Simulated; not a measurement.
# In4Br4, a composed functional: a self-consistent calculation at fixed positions

Program: an electronic-structure code (development build), plane waves with its own PAW datasets. The cell is strained, with displaced atoms. It was generated, and needn't be a real material.

## Input

Lengths are in Å, energies in eV and positions fractional. Keys for the starting density, mixing and convergence are left out.

```yaml
crystal:
  lattice:
    - [8.906459, -0.117617, -0.231701]
    - [2.3083, -6.188673, -0.197255]
    - [0.122864, -0.106381, -4.721052]
  atoms:
    - { symbol: In, position: [0.199803, 0.200125, 0.744976] }
    - { symbol: In, position: [0.706687, 0.205533, 0.751627] }
    - { symbol: In, position: [0.316888, 0.780709, 0.20862] }
    - { symbol: In, position: [0.791505, 0.784545, 0.323258] }
    - { symbol: Br, position: [0.105301, 0.648044, 0.722298] }
    - { symbol: Br, position: [0.513884, 0.726405, 0.739112] }
    - { symbol: Br, position: [0.438082, 0.343993, 0.236128] }
    - { symbol: Br, position: [0.926873, 0.271811, 0.31442] }
kpoints:
  mp_grid: { grid: [2, 3, 4], shift: [0.0, 0.5, 0.0] }
magnetization:
  spin_polarized: false
scf:
  occupations: { method: fermi_dirac }
  lower_state_search: "off"
hamiltonian:
  pseudopotentials: { kind: paw }
  xc: { exchange: r2scan, correlation: pbesol }
basis:
  ecutwfc: 500
```

## Result

- Free energy: -33684.4505 eV per cell, -4210.5563 eV per atom (its zero depends on the PAW datasets)
- Energy extrapolated to zero smearing: -33684.4502 eV per cell
- Valence electrons: 80
- k-points at the start of the run: 14
- Spin: not polarised

Electrons near each atom are the smooth valence density's integral over a sphere (radii in Å: In 1.40, Br 1.40). The spheres may overlap, only waves up to 11 Å⁻¹ are summed, and the values aren't ionic charges.

| Atom | Electrons |
|---|---|
| In 1 | 11.27 |
| In 2 | 11.22 |
| In 3 | 11.35 |
| In 4 | 11.19 |
| Br 5 | 6.11 |
| Br 6 | 6.15 |
| Br 7 | 6.13 |
| Br 8 | 6.10 |

Long-wave Fourier components of the smooth valence density, as the integral over the cell of the density times exp(-iG·r), in electrons:

| h k l | d, Å | Re | Im |
|---|---|---|---|
| 1 0 0 | 8.300 | -2.75 | -2.26 |
| 0 1 0 | 6.153 | 2.86 | 0.33 |
| 1 1 0 | 6.106 | 3.16 | -1.80 |
| 0 0 1 | 4.713 | -4.76 | 1.67 |
| 1 -1 0 | 4.263 | -1.93 | 6.17 |
| 2 1 0 | 4.216 | -22.3 | 0.50 |
| 1 0 1 | 4.157 | -2.29 | -4.92 |
| 2 0 0 | 4.150 | -18.8 | 2.79 |
| 1 0 -1 | 4.042 | -6.41 | -7.60 |
| 1 1 1 | 3.860 | 4.92 | -2.82 |
| 0 1 1 | 3.824 | 19.0 | 0.62 |
| 0 1 -1 | 3.664 | -18.8 | -2.54 |
| 1 1 -1 | 3.614 | 5.36 | -0.24 |
| 1 2 0 | 3.298 | -0.27 | -5.70 |

This state isn't known to be the ground state.
